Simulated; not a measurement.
# Ga2H8, PBE: a self-consistent calculation at fixed positions

Program: an electronic-structure code (development build), plane waves with its own PAW datasets. The cell is a known structure type with other elements put in, then strained and with its atoms displaced. It was generated, and needn't be a real material.

## Input

Lengths are in Å, energies in eV and positions fractional. Keys for the starting density, mixing and convergence are left out.

```yaml
crystal:
  lattice:
    - [0.103463, 4.096334, -0.00244]
    - [4.044344, -1.947213, 0.002862]
    - [-0.092509, 2.048779, -7.371539]
  atoms:
    - { symbol: Ga, position: [0.961174, 0.778128, 0.748852] }
    - { symbol: Ga, position: [0.063918, 0.24736, 0.256217] }
    - { symbol: H, position: [0.980064, 0.45258, 0.813394] }
    - { symbol: H, position: [0.327028, 0.039595, 0.687701] }
    - { symbol: H, position: [0.038844, 0.566148, 0.213759] }
    - { symbol: H, position: [0.666432, 0.939931, 0.294753] }
    - { symbol: H, position: [0.734827, 0.643232, 0.588692] }
    - { symbol: H, position: [0.69103, 0.864247, 0.919389] }
    - { symbol: H, position: [0.225422, 0.34178, 0.415842] }
    - { symbol: H, position: [0.31762, 0.141253, 0.07613] }
kpoints:
  mp_grid: { grid: [5, 5, 3], shift: [0.0, 0.0, 0.0] }
magnetization:
  spin_polarized: false
scf:
  occupations: { method: tetrahedron }
  lower_state_search: "off"
hamiltonian:
  pseudopotentials: { kind: paw }
  xc: pbe
basis:
  ecutwfc: 420
```

## Result

- Free energy: -7686.2180 eV per cell, -768.6218 eV per atom (its zero depends on the PAW datasets)
- Valence electrons: 34
- k-points at the start of the run: 38
- Spin: not polarised

Electrons near each atom are the smooth valence density's integral over a sphere (radii in Å: Ga 1.40, H 0.66). The spheres may overlap, only waves up to 11 Å⁻¹ are summed, and the values aren't ionic charges.

| Atom | Electrons |
|---|---|
| Ga 1 | 12.50 |
| Ga 2 | 12.53 |
| H 3 | 0.59 |
| H 4 | 0.70 |
| H 5 | 0.63 |
| H 6 | 0.60 |
| H 7 | 0.60 |
| H 8 | 0.61 |
| H 9 | 0.68 |
| H 10 | 0.60 |

Long-wave Fourier components of the smooth valence density, as its integral over the cell times exp(-iG·r), in electrons:

| h k l | d, Å | Re | Im |
|---|---|---|---|
| 0 0 1 | 7.370 | -0.56 | -0.03 |
| 0 1 0 | 4.091 | 2.14 | -0.05 |
| 0 0 2 | 3.685 | -20.8 | 0.70 |
| 1 0 0 | 3.628 | 18.9 | -1.62 |
| 1 0 1 | 3.614 | -6.97 | 0.64 |
| 0 1 -1 | 3.608 | 20.5 | -1.27 |
| 0 1 1 | 3.547 | -19.1 | 1.93 |
| 1 -1 1 | 3.495 | 17.9 | -0.21 |
| 1 -1 0 | 3.480 | 8.07 | 0.10 |
| 1 0 -1 | 2.985 | 5.80 | -0.07 |
| 1 0 2 | 2.962 | -18.1 | 2.22 |
| 1 -1 2 | 2.912 | -8.58 | 0.11 |
| 1 -1 -1 | 2.885 | -17.9 | -0.33 |
| 0 1 -2 | 2.766 | -2.51 | 0.13 |

This state isn't known to be the ground state.
